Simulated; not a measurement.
# Pb2Sb2O4Cl2, a composed functional: a self-consistent calculation at fixed positions

Program: an electronic-structure code (development build), plane waves with its own PAW datasets. The cell is a slab in vacuum. It was generated, and needn't be a real material.

## Input

Lengths are in Å, energies in eV and positions fractional. Keys for the starting density, mixing and convergence are left out.

```yaml
crystal:
  lattice:
    - [5.378063, 0.0, 0.0]
    - [2.723931, -6.028627, 0.0]
    - [0.0, 0.0, 17.770365]
  atoms:
    - { symbol: Pb, position: [0.385234, 0.239785, 0.110024] }
    - { symbol: Pb, position: [0.642106, 0.754842, 0.264834] }
    - { symbol: Sb, position: [0.084898, 0.843064, 0.113542] }
    - { symbol: Sb, position: [0.932024, 0.161363, 0.26272] }
    - { symbol: O, position: [0.791785, 0.001363, 0.187335] }
    - { symbol: O, position: [0.223156, 0.999978, 0.036815] }
    - { symbol: O, position: [0.214411, 0.00068, 0.192544] }
    - { symbol: O, position: [0.77382, 0.996318, 0.039018] }
    - { symbol: Cl, position: [0.746139, 0.505067, 0.110343] }
    - { symbol: Cl, position: [0.258676, 0.494607, 0.265037] }
kpoints:
  mp_grid: { grid: [4, 3, 1], shift: [0.0, 0.5, 0.0] }
magnetization:
  spin_polarized: false
scf:
  occupations: { method: fermi_dirac, width: 0.0128 }
  lower_state_search: "off"
hamiltonian:
  pseudopotentials: { kind: paw }
  xc: { exchange: r2scan, correlation: pbesol }
basis:
  ecutwfc: 500
```

## Result

- Free energy: -41337.1397 eV per cell, -4133.7140 eV per atom (its zero depends on the PAW datasets)
- Energy extrapolated to zero smearing: -41337.1364 eV per cell
- Valence electrons: 96
- k-points at the start of the run: 7
- Spin: not polarised

Electrons near each atom are the smooth valence density's integral over a sphere (radii in Å: Pb 1.40, Sb 1.40, O 0.95, Cl 1.28). The spheres may overlap, only waves up to 11 Å⁻¹ are summed, and the values aren't ionic charges.

| Atom | Electrons |
|---|---|
| Pb 1 | 11.79 |
| Pb 2 | 11.72 |
| Sb 3 | 13.45 |
| Sb 4 | 13.24 |
| O 5 | 5.81 |
| O 6 | 5.50 |
| O 7 | 5.84 |
| O 8 | 5.51 |
| Cl 9 | 6.18 |
| Cl 10 | 6.21 |

Long-wave Fourier components of the smooth valence density, as its integral over the cell times exp(-iG·r), in electrons:

| h k l | d, Å | Re | Im |
|---|---|---|---|
| 0 0 1 | 17.770 | 40.0 | -71.5 |
| 0 0 2 | 8.885 | -24.9 | -40.1 |
| 0 1 0 | 6.029 | 25.4 | -0.13 |
| 0 0 3 | 5.923 | -8.98 | 0.59 |
| 0 1 1 | 5.709 | 16.5 | -15.8 |
| 0 1 -1 | 5.709 | 16.2 | 14.4 |
| 0 1 2 | 4.989 | 0.20 | -14.6 |
| 0 1 -2 | 4.989 | 1.80 | 13.3 |
| 1 1 0 | 4.922 | 8.87 | -0.26 |
| 1 0 0 | 4.901 | 10.2 | 0.09 |
| 1 1 1 | 4.744 | 1.97 | -0.48 |
| 1 1 -1 | 4.744 | 7.26 | 12.4 |
| 1 0 1 | 4.725 | 6.35 | -14.0 |
| 1 0 -1 | 4.725 | 1.23 | 2.08 |

This state isn't known to be the ground state.
